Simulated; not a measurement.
# Ce3Mg3Pt3, PBE: a self-consistent calculation at fixed positions

Program: an electronic-structure code (development build), plane waves with its own PAW datasets. The cell is a known structure type with other elements put in, then strained and with its atoms displaced. It was generated, and needn't be a real material.

## Input

Lengths are in Å, energies in eV and positions fractional. Keys for the starting density, mixing and convergence are left out.

```yaml
crystal:
  lattice:
    - [7.515793, -0.027095, 0.066457]
    - [-3.781362, 6.573337, 0.146372]
    - [0.036452, 0.113751, 4.103816]
  atoms:
    - { symbol: Ce, position: [0.577785, 0.01399, 0.002962] }
    - { symbol: Ce, position: [0.423668, 0.40921, 0.005415] }
    - { symbol: Ce, position: [0.024858, 0.596836, 0.950416] }
    - { symbol: Mg, position: [0.282886, 0.036784, 0.498037] }
    - { symbol: Mg, position: [0.743615, 0.735082, 0.496906] }
    - { symbol: Mg, position: [0.983027, 0.240476, 0.521136] }
    - { symbol: Pt, position: [0.009838, 0.010671, 0.011427] }
    - { symbol: Pt, position: [0.679623, 0.366654, 0.485025] }
    - { symbol: Pt, position: [0.332482, 0.690798, 0.488432] }
kpoints:
  mp_grid: { grid: [3, 3, 5], shift: [0.0, 0.5, 0.0] }
magnetization:
  spin_polarized: false
scf:
  occupations: { method: fermi_dirac }
  lower_state_search: "off"
hamiltonian:
  pseudopotentials: { kind: paw }
  xc: pbe
basis:
  ecutwfc: 420
```

## Result

- Free energy: -63074.1744 eV per cell, -7008.2416 eV per atom (its zero depends on the PAW datasets)
- Energy extrapolated to zero smearing: -63073.8404 eV per cell
- Valence electrons: 120
- k-points at the start of the run: 23
- Spin: not polarised

Electrons near each atom are the smooth valence density's integral over a sphere (radii in Å: Ce 1.40, Mg 1.40, Pt 1.40). The spheres may overlap, only waves up to 11 Å⁻¹ are summed, and the values aren't ionic charges.

| Atom | Electrons |
|---|---|
| Ce 1 | 9.37 |
| Ce 2 | 9.38 |
| Ce 3 | 9.39 |
| Mg 4 | 9.15 |
| Mg 5 | 9.10 |
| Mg 6 | 9.06 |
| Pt 7 | 16.94 |
| Pt 8 | 17.09 |
| Pt 9 | 17.03 |

Long-wave Fourier components of the smooth valence density, as its integral over the cell times exp(-iG·r), in electrons:

| h k l | d, Å | Re | Im |
|---|---|---|---|
| 0 1 0 | 6.552 | 1.64 | -0.69 |
| 1 -1 0 | 6.541 | 0.78 | -4.10 |
| 1 0 0 | 6.497 | 0.57 | -0.70 |
| 0 0 1 | 4.099 | -17.3 | -0.70 |
| 1 -2 0 | 3.789 | 22.8 | 5.44 |
| 1 1 0 | 3.764 | 21.7 | -9.90 |
| 2 -1 0 | 3.757 | 22.1 | 9.91 |
| 0 1 1 | 3.564 | 14.5 | -3.25 |
| 1 0 1 | 3.536 | 13.8 | 0.16 |
| 1 -1 -1 | 3.492 | 13.7 | 3.40 |
| 1 -1 1 | 3.455 | 12.2 | -0.07 |
| 1 0 -1 | 3.401 | 12.7 | -5.86 |
| 0 1 -1 | 3.392 | 14.1 | -0.76 |
| 0 2 0 | 3.276 | 3.01 | -4.50 |

This state isn't known to be the ground state.
